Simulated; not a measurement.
# H4O4Pb3Br4, r2SCAN: a self-consistent calculation at fixed positions

Program: an electronic-structure code (development build), plane waves with its own PAW datasets. The cell is a crystal's, with a point defect. It was generated, and needn't be a real material.

## Input

Lengths are in Å, energies in eV and positions fractional. Keys for the starting density, mixing and convergence are left out.

```yaml
crystal:
  lattice:
    - [7.522168, 0.012067, 0.009926]
    - [0.006675, 4.174358, -0.005089]
    - [0.013458, -0.012475, 10.39075]
  atoms:
    - { symbol: H, position: [0.29696, 0.236475, 0.395565] }
    - { symbol: H, position: [0.201139, 0.721231, 0.887337] }
    - { symbol: H, position: [0.80077, 0.258957, 0.109451] }
    - { symbol: H, position: [0.71056, 0.746927, 0.603816] }
    - { symbol: O, position: [0.366996, 0.251412, 0.467475] }
    - { symbol: O, position: [0.133888, 0.746072, 0.964762] }
    - { symbol: O, position: [0.882126, 0.245206, 0.039535] }
    - { symbol: O, position: [0.619428, 0.758781, 0.551727] }
    - { symbol: Pb, position: [0.20218, 0.220768, 0.08193] }
    - { symbol: Pb, position: [0.304858, 0.761571, 0.586432] }
    - { symbol: Pb, position: [0.798358, 0.757154, 0.906492] }
    - { symbol: Br, position: [0.05788, 0.751707, 0.318988] }
    - { symbol: Br, position: [0.449289, 0.258227, 0.829185] }
    - { symbol: Br, position: [0.568036, 0.735111, 0.178926] }
    - { symbol: Br, position: [0.935791, 0.231641, 0.67938] }
kpoints:
  mp_grid: { grid: [3, 4, 2], shift: [0.5, 0.0, 0.0] }
magnetization:
  spin_polarized: false
scf:
  occupations: { method: fermi_dirac, width: 0.1371 }
  lower_state_search: "off"
hamiltonian:
  pseudopotentials: { kind: paw }
  xc: r2scan
total_charge: 1
basis:
  ecutwfc: 500
```

## Result

- Free energy: -49275.4303 eV per cell, -3285.0287 eV per atom (its zero depends on the PAW datasets)
- Energy extrapolated to zero smearing: -49275.0195 eV per cell
- Valence electrons: 97
- k-points at the start of the run: 14
- Spin: not polarised

Electrons near each atom are the smooth valence density's integral over a sphere (radii in Å: H 0.66, O 0.95, Pb 1.40, Br 1.40). The spheres may overlap, only waves up to 11 Å⁻¹ are summed, and the values aren't ionic charges.

| Atom | Electrons |
|---|---|
| H 1 | 1.19 |
| H 2 | 1.08 |
| H 3 | 1.09 |
| H 4 | 1.32 |
| O 5 | 5.75 |
| O 6 | 5.80 |
| O 7 | 5.79 |
| O 8 | 5.71 |
| Pb 9 | 11.69 |
| Pb 10 | 11.67 |
| Pb 11 | 11.66 |
| Br 12 | 5.86 |
| Br 13 | 5.98 |
| Br 14 | 5.83 |
| Br 15 | 5.90 |

Long-wave Fourier components of the smooth valence density, as its integral over the cell times exp(-iG·r), in electrons:

| h k l | d, Å | Re | Im |
|---|---|---|---|
| 0 0 1 | 10.391 | 11.4 | 7.83 |
| 1 0 0 | 7.522 | 3.12 | -11.3 |
| 1 0 1 | 6.101 | 9.86 | 6.12 |
| 1 0 -1 | 6.085 | 22.2 | 11.5 |
| 0 0 2 | 5.195 | 22.0 | -9.87 |
| 1 0 2 | 4.280 | -9.12 | -3.81 |
| 1 0 -2 | 4.270 | 10.9 | -10.2 |
| 0 1 0 | 4.174 | 2.95 | 9.53 |
| 0 1 -1 | 3.877 | 6.47 | -8.16 |
| 0 1 1 | 3.870 | -5.71 | -7.65 |
| 2 0 0 | 3.761 | -12.5 | 5.33 |
| 1 1 0 | 3.655 | -7.12 | -4.45 |
| 1 -1 0 | 3.645 | 9.39 | 1.96 |
| 2 0 1 | 3.539 | -17.3 | -8.70 |

This state isn't known to be the ground state.
